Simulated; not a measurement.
# Li8Zn4Si4, PBE: a self-consistent calculation at fixed positions

Program: an electronic-structure code (development build), plane waves with its own PAW datasets. The cell is disordered. It was generated, and needn't be a real material.

## Input

Lengths are in Å, energies in eV and positions fractional. Keys for the starting density, mixing and convergence are left out.

```yaml
crystal:
  lattice:
    - [6.953926, 0.44589, 0.788136]
    - [0.608261, 5.94673, -0.278848]
    - [-0.002056, -1.119353, 6.86103]
  atoms:
    - { symbol: Li, position: [0.478888, 0.615392, 0.514357] }
    - { symbol: Li, position: [0.880027, 0.792113, 0.760147] }
    - { symbol: Zn, position: [0.755408, 0.818014, 0.434195] }
    - { symbol: Zn, position: [0.212329, 0.942499, 0.811322] }
    - { symbol: Li, position: [0.04947, 0.013554, 0.165138] }
    - { symbol: Li, position: [0.558753, 0.977926, 0.032906] }
    - { symbol: Zn, position: [0.794037, 0.385375, 0.262542] }
    - { symbol: Zn, position: [0.990042, 0.346575, 0.864664] }
    - { symbol: Si, position: [0.853191, 0.701942, 0.091367] }
    - { symbol: Si, position: [0.162165, 0.467344, 0.570623] }
    - { symbol: Li, position: [0.881106, 0.189027, 0.543282] }
    - { symbol: Li, position: [0.238071, 0.943979, 0.441882] }
    - { symbol: Li, position: [0.346446, 0.333922, 0.928785] }
    - { symbol: Li, position: [0.497872, 0.194315, 0.548902] }
    - { symbol: Si, position: [0.518667, 0.605372, 0.14557] }
    - { symbol: Si, position: [0.641727, 0.505959, 0.795447] }
kpoints:
  mp_grid: { grid: [3, 3, 3], shift: [0.5, 0.5, 0.0] }
magnetization:
  spin_polarized: false
scf:
  occupations: { method: fermi_dirac }
  lower_state_search: "off"
hamiltonian:
  pseudopotentials: { kind: paw }
  xc: pbe
basis:
  ecutwfc: 420
```

## Result

- Free energy: -17454.6968 eV per cell, -1090.9186 eV per atom (its zero depends on the PAW datasets)
- Energy extrapolated to zero smearing: -17454.6076 eV per cell
- Valence electrons: 88
- k-points at the start of the run: 14
- Spin: not polarised

Electrons near each atom are the smooth valence density's integral over a sphere (radii in Å: Li 1.40, Zn 1.40, Si 1.40). The spheres may overlap, only waves up to 11 Å⁻¹ are summed, and the values aren't ionic charges.

| Atom | Electrons |
|---|---|
| Li 1 | 3.00 |
| Li 2 | 2.92 |
| Zn 3 | 11.33 |
| Zn 4 | 11.10 |
| Li 5 | 2.77 |
| Li 6 | 2.63 |
| Zn 7 | 11.31 |
| Zn 8 | 11.41 |
| Si 9 | 3.45 |
| Si 10 | 2.99 |
| Li 11 | 2.95 |
| Li 12 | 2.61 |
| Li 13 | 2.75 |
| Li 14 | 2.77 |
| Si 15 | 3.32 |
| Si 16 | 3.24 |

Long-wave Fourier components of the smooth valence density, as its integral over the cell times exp(-iG·r), in electrons:

| h k l | d, Å | Re | Im |
|---|---|---|---|
| 1 0 0 | 6.858 | 12.9 | 12.9 |
| 0 0 1 | 6.738 | -0.69 | 5.06 |
| 0 1 0 | 5.756 | -2.00 | -0.07 |
| 1 0 1 | 5.176 | 27.0 | -2.94 |
| 0 1 -1 | 4.965 | -5.84 | -14.5 |
| 1 1 0 | 4.873 | -3.10 | -21.5 |
| 1 0 -1 | 4.506 | -14.3 | -15.6 |
| 1 1 -1 | 4.136 | -0.97 | -8.52 |
| 1 -1 0 | 4.056 | 0.75 | -4.71 |
| 0 1 1 | 3.957 | -1.09 | -2.18 |
| 1 -1 1 | 3.916 | -6.80 | -4.31 |
| 1 1 1 | 3.784 | 3.93 | -11.1 |
| 2 0 0 | 3.429 | -11.0 | 4.45 |
| 0 0 2 | 3.369 | -3.70 | 18.0 |

This state isn't known to be the ground state.
